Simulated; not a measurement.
# ThBa2Cu2S5, PBEsol with spin-orbit coupling: a self-consistent calculation at fixed positions

Program: an electronic-structure code (development build), plane waves with its own PAW datasets. The cell matches entry 1562707 of the Crystallography Open Database, at 0.972 times its volume per atom.

## Input

Lengths are in Å, energies in eV and positions fractional. Keys for the starting density, mixing and convergence are left out.

```yaml
crystal:
  lattice:
    - [0.0, 4.076784, 0.0]
    - [6.716358, -2.038392, 0.0]
    - [-2.670309, 2.038392, -8.33584]
  atoms:
    - { symbol: Th, position: [0.0, 0.0, 0.0] }
    - { symbol: Ba, position: [0.17549, 0.65858, 0.3076] }
    - { symbol: Ba, position: [0.82451, 0.34142, 0.6924] }
    - { symbol: Cu, position: [0.55513, 0.81054, 0.70028] }
    - { symbol: Cu, position: [0.44487, 0.18946, 0.29972] }
    - { symbol: S, position: [0.14893, 0.9839, 0.68604] }
    - { symbol: S, position: [0.85107, 0.0161, 0.31396] }
    - { symbol: S, position: [0.38445, 0.70392, 0.93502] }
    - { symbol: S, position: [0.61555, 0.29608, 0.06498] }
    - { symbol: S, position: [0.5, 0.5, 0.5] }
kpoints:
  mp_grid: { grid: [5, 3, 2], shift: [0.5, 0.0, 0.5] }
magnetization:
  noncollinear: true
  spin_orbit: true
scf:
  occupations: { method: fermi_dirac }
hamiltonian:
  pseudopotentials: { kind: paw_fr }
  xc: pbesol
basis:
  ecutwfc: 420
```

## Result

- Free energy: -42481.2115 eV per cell, -4248.1212 eV per atom (its zero depends on the PAW datasets)
- Energy extrapolated to zero smearing: -42481.2109 eV per cell
- Valence electrons: 100
- k-points at the start of the run: 15
- Spin: spinor wavefunctions, with every site's spin moment under 0.01 μB

Electrons near each atom are the smooth valence density's integral over a sphere (radii in Å: Th 1.40, Ba 1.40, Cu 1.40, S 1.32). The spheres may overlap, only waves up to 11 Å⁻¹ are summed, and the values aren't ionic charges.

| Atom | Electrons |
|---|---|
| Th 1 | 8.64 |
| Ba 2 | 7.38 |
| Ba 3 | 7.38 |
| Cu 4 | 18.74 |
| Cu 5 | 18.74 |
| S 6 | 5.42 |
| S 7 | 5.42 |
| S 8 | 5.41 |
| S 9 | 5.41 |
| S 10 | 5.50 |

Long-wave Fourier components of the smooth valence density, as the integral over the cell of the density times exp(-iG·r), in electrons:

| h k l | d, Å | Re | Im |
|---|---|---|---|
| 0 0 1 | 8.336 | -6.86 | 0.00 |
| 0 1 0 | 6.396 | 16.1 | 0.00 |
| 0 1 -1 | 6.042 | 30.4 | 0.00 |
| 0 1 1 | 4.460 | -20.0 | 0.00 |
| 0 0 2 | 4.168 | -24.3 | 0.00 |
| 0 1 -2 | 4.113 | -17.0 | 0.00 |
| 1 0 0 | 3.863 | -24.7 | 0.00 |
| 1 -1 1 | 3.863 | -24.7 | 0.00 |
| 1 0 1 | 3.708 | -0.82 | 0.00 |
| 1 -1 0 | 3.708 | -0.82 | 0.00 |
| 0 2 -1 | 3.347 | 29.0 | 0.00 |
| 1 0 -1 | 3.332 | 19.8 | 0.00 |
| 1 -1 2 | 3.332 | 19.8 | 0.00 |
| 0 2 0 | 3.198 | -16.5 | 0.00 |

This state isn't known to be the ground state.
